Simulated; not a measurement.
# HfGe6Fe6, a composed functional: a self-consistent calculation at fixed positions

Program: an electronic-structure code (development build), plane waves with its own PAW datasets. The cell matches entry 1008888 of the Crystallography Open Database, at 0.989 times its volume per atom.

## Input

Lengths are in Å, energies in eV and positions fractional. Keys for the starting density, mixing and convergence are left out.

```yaml
crystal:
  lattice:
    - [2.498676, 4.327831, 0.0]
    - [-2.498676, 4.327831, 0.0]
    - [0.0, 0.0, 8.008117]
  atoms:
    - { symbol: Hf, position: [0.0, 0.0, 0.0] }
    - { symbol: Ge, position: [0.3333, 0.3334, 0.5] }
    - { symbol: Ge, position: [0.6666, 0.6667, 0.5] }
    - { symbol: Ge, position: [0.3333, 0.3334, 0.0] }
    - { symbol: Ge, position: [0.6666, 0.6667, 0.0] }
    - { symbol: Ge, position: [0.0, 0.0, 0.345] }
    - { symbol: Ge, position: [0.0, 0.0, 0.655] }
    - { symbol: Fe, position: [0.5, 0.5, 0.2489] }
    - { symbol: Fe, position: [0.5, 0.0, 0.2489] }
    - { symbol: Fe, position: [0.0, 0.5, 0.2489] }
    - { symbol: Fe, position: [0.0, 0.5, 0.7511] }
    - { symbol: Fe, position: [0.5, 0.0, 0.7511] }
    - { symbol: Fe, position: [0.5, 0.5, 0.7511] }
kpoints:
  mp_grid: { grid: [4, 4, 3], shift: [0.0, 0.0, 0.5] }
magnetization:
  spin_polarized: false
scf:
  occupations: { method: gaussian, width: 0.0137 }
  lower_state_search: "off"
hamiltonian:
  pseudopotentials: { kind: paw }
  xc: { exchange: { rpw86: 0.18, rpbe: 0.82 }, correlation: pbe }
basis:
  ecutwfc: 420
```

## Result

- Free energy: -68510.8149 eV per cell, -5270.0627 eV per atom (its zero depends on the PAW datasets)
- Energy extrapolated to zero smearing: -68510.8126 eV per cell
- Valence electrons: 206
- k-points at the start of the run: 14
- Spin: not polarised

Electrons near each atom are the smooth valence density's integral over a sphere (radii in Å: Hf 1.40, Ge 1.40, Fe 1.40). The spheres may overlap, only waves up to 11 Å⁻¹ are summed, and the values aren't ionic charges.

| Atom | Electrons |
|---|---|
| Hf 1 | 23.83 |
| Ge 2 | 13.28 |
| Ge 3 | 13.28 |
| Ge 4 | 13.44 |
| Ge 5 | 13.44 |
| Ge 6 | 13.26 |
| Ge 7 | 13.26 |
| Fe 8 | 16.25 |
| Fe 9 | 16.25 |
| Fe 10 | 16.25 |
| Fe 11 | 16.25 |
| Fe 12 | 16.25 |
| Fe 13 | 16.25 |

Long-wave Fourier components of the smooth valence density, as its integral over the cell times exp(-iG·r), in electrons:

| h k l | d, Å | Re | Im |
|---|---|---|---|
| 0 0 1 | 8.008 | 10.2 | 0.00 |
| 0 1 0 | 4.328 | -6.06 | 0.01 |
| 1 0 0 | 4.328 | -6.06 | -0.01 |
| 1 1 0 | 4.328 | -6.04 | 0.00 |
| 0 0 2 | 4.004 | -22.3 | 0.00 |
| 0 1 1 | 3.807 | 7.40 | 0.00 |
| 0 1 -1 | 3.807 | 7.40 | 0.00 |
| 1 0 1 | 3.807 | 7.40 | 0.00 |
| 1 0 -1 | 3.807 | 7.40 | 0.00 |
| 1 1 1 | 3.807 | 7.40 | 0.00 |
| 1 1 -1 | 3.807 | 7.40 | 0.00 |
| 0 1 2 | 2.939 | 13.7 | 0.01 |
| 0 1 -2 | 2.939 | 13.7 | 0.01 |
| 1 0 2 | 2.939 | 13.7 | -0.01 |

This state isn't known to be the ground state.
